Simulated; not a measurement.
# Hg4Br4S4Cu4, PBE +U: a self-consistent calculation at fixed positions

Program: an electronic-structure code (development build), plane waves with its own PAW datasets. The cell is a slab in vacuum. It was generated, and needn't be a real material.

## Input

Lengths are in Å, energies in eV and positions fractional. Keys for the starting density, mixing and convergence are left out.

```yaml
crystal:
  lattice:
    - [4.240095, 0.0, 0.0]
    - [-0.213611, -9.279557, 0.0]
    - [0.0, 0.0, 25.412917]
  atoms:
    - { symbol: Hg, position: [0.52828, 0.222485, 0.23163] }
    - { symbol: Hg, position: [0.499456, 0.779848, 0.035378] }
    - { symbol: Br, position: [0.033419, 0.974098, 0.231933] }
    - { symbol: Br, position: [0.999198, 0.021454, 0.035286] }
    - { symbol: Hg, position: [0.557349, 0.50004, 0.328323] }
    - { symbol: Hg, position: [0.504462, 0.505274, 0.132929] }
    - { symbol: S, position: [0.543811, 0.241626, 0.325128] }
    - { symbol: S, position: [0.521113, 0.757297, 0.335124] }
    - { symbol: S, position: [0.522011, 0.753769, 0.128075] }
    - { symbol: S, position: [0.518535, 0.240861, 0.13961] }
    - { symbol: Br, position: [0.018285, 0.546277, 0.229993] }
    - { symbol: Br, position: [0.015521, 0.462077, 0.034249] }
    - { symbol: Cu, position: [0.036649, 0.206411, 0.358871], spin: 1.0 }
    - { symbol: Cu, position: [0.034265, 0.791875, 0.300082], spin: -1.0 }
    - { symbol: Cu, position: [0.03316, 0.790849, 0.161063], spin: 1.0 }
    - { symbol: Cu, position: [0.010128, 0.205015, 0.104403], spin: -1.0 }
kpoints:
  mp_grid: { grid: [4, 2, 1], shift: [0.0, 0.5, 0.0] }
magnetization:
  spin_polarized: true
scf:
  occupations: { method: fermi_dirac, width: 0.0105 }
hamiltonian:
  pseudopotentials: { kind: paw }
  xc: pbe
  hubbard:
    sites: [{ species: Cu, l: d, u_eff: 5.32 }]
    projectors: all-electron-ortho-atomic
basis:
  ecutwfc: 420
```

## Result

- Free energy: -96495.6428 eV per cell, -6030.9777 eV per atom (its zero depends on the PAW datasets)
- Energy extrapolated to zero smearing: -96495.6427 eV per cell
- Valence electrons: 208
- k-points at the start of the run: 4
- Spin: collinear, with every site's spin moment under 0.01 μB

Electrons near each atom are the smooth valence density's integral over a sphere (radii in Å: Hg 1.40, Br 1.40, S 1.32, Cu 1.40). The spheres may overlap, only waves up to 11 Å⁻¹ are summed, and the values aren't ionic charges.

| Atom | Electrons |
|---|---|
| Hg 1 | 18.63 |
| Hg 2 | 18.43 |
| Br 3 | 6.12 |
| Br 4 | 6.01 |
| Hg 5 | 18.59 |
| Hg 6 | 18.59 |
| S 7 | 5.45 |
| S 8 | 5.30 |
| S 9 | 5.50 |
| S 10 | 5.42 |
| Br 11 | 6.01 |
| Br 12 | 5.94 |
| Cu 13 | 18.29 |
| Cu 14 | 18.51 |
| Cu 15 | 18.48 |
| Cu 16 | 18.45 |

Long-wave Fourier components of the smooth valence density, as its integral over the cell times exp(-iG·r), in electrons:

| h k l | d, Å | Re | Im |
|---|---|---|---|
| 0 0 1 | 25.413 | 50.2 | -152 |
| 0 0 2 | 12.707 | -44.5 | -31.9 |
| 0 1 0 | 9.280 | -10.2 | 1.45 |
| 0 1 1 | 8.717 | -2.22 | 25.0 |
| 0 1 -1 | 8.717 | 6.17 | 5.10 |
| 0 0 3 | 8.471 | 25.3 | -21.2 |
| 0 1 2 | 7.494 | 15.1 | 6.77 |
| 0 1 -2 | 7.494 | -3.22 | 8.10 |
| 0 0 4 | 6.353 | -30.5 | -47.7 |
| 0 1 3 | 6.256 | -6.06 | 10.4 |
| 0 1 -3 | 6.256 | 6.07 | 0.46 |
| 0 1 4 | 5.242 | 23.7 | 24.1 |
| 0 1 -4 | 5.242 | 11.0 | 13.4 |
| 0 0 5 | 5.083 | -25.0 | 30.4 |

This state isn't known to be the ground state.
